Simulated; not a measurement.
# Cs2, r2SCAN: a self-consistent calculation at fixed positions

Program: an electronic-structure code (development build), plane waves with its own PAW datasets. The system is an isolated atom, molecule or cluster in a periodic box.

## Input

Lengths are in Å, energies in eV and positions fractional. Keys for the starting density, mixing and convergence are left out.

```yaml
crystal:
  lattice:
    - [16.004735, 0.0, 0.0]
    - [0.0, 11.100951, 0.0]
    - [0.0, 0.0, 12.493877]
  atoms:
    - { symbol: Cs, position: [0.280644, 0.063414, 0.340205] }
    - { symbol: Cs, position: [0.563786, 0.103512, 0.044992] }
kpoints:
  mp_grid: { grid: [1, 1, 1], shift: [0.0, 0.0, 0.0] }
magnetization:
  spin_polarized: false
scf:
  occupations: { method: fermi_dirac }
  lower_state_search: "off"
hamiltonian:
  pseudopotentials: { kind: paw }
  xc: r2scan
basis:
  ecutwfc: 500
```

## Result

- Free energy: -11370.7758 eV per cell, -5685.3879 eV per atom (its zero depends on the PAW datasets)
- Energy extrapolated to zero smearing: -11370.7490 eV per cell
- Valence electrons: 18
- k-points at the start of the run: 1
- Spin: not polarised

Electrons near each atom are the smooth valence density's integral over a sphere (radii in Å: Cs 1.40). The spheres may overlap, only waves up to 11 Å⁻¹ are summed, and the values aren't ionic charges.

| Atom | Electrons |
|---|---|
| Cs 1 | 6.65 |
| Cs 2 | 6.65 |

Long-wave Fourier components of the smooth valence density, as its integral over the cell times exp(-iG·r), in electrons:

| h k l | d, Å | Re | Im |
|---|---|---|---|
| 1 0 0 | 16.005 | -9.62 | -5.11 |
| 0 0 1 | 12.494 | 3.51 | -9.30 |
| 0 1 0 | 11.101 | 13.7 | -7.94 |
| 1 0 1 | 9.848 | -11.7 | 10.3 |
| 1 0 -1 | 9.848 | -0.43 | 3.36 |
| 1 1 0 | 9.122 | -8.16 | 0.29 |
| 1 -1 0 | 9.122 | -5.86 | -9.40 |
| 0 1 1 | 8.299 | -1.68 | -10.2 |
| 0 1 -1 | 8.299 | 5.72 | 4.69 |
| 2 0 0 | 8.002 | -1.52 | -2.25 |
| 1 1 1 | 7.367 | -4.50 | 13.3 |
| 1 1 -1 | 7.367 | 1.89 | 4.52 |
| 1 -1 1 | 7.367 | -13.7 | 2.73 |
| 1 -1 -1 | 7.367 | -0.92 | 1.20 |

This state isn't known to be the ground state.
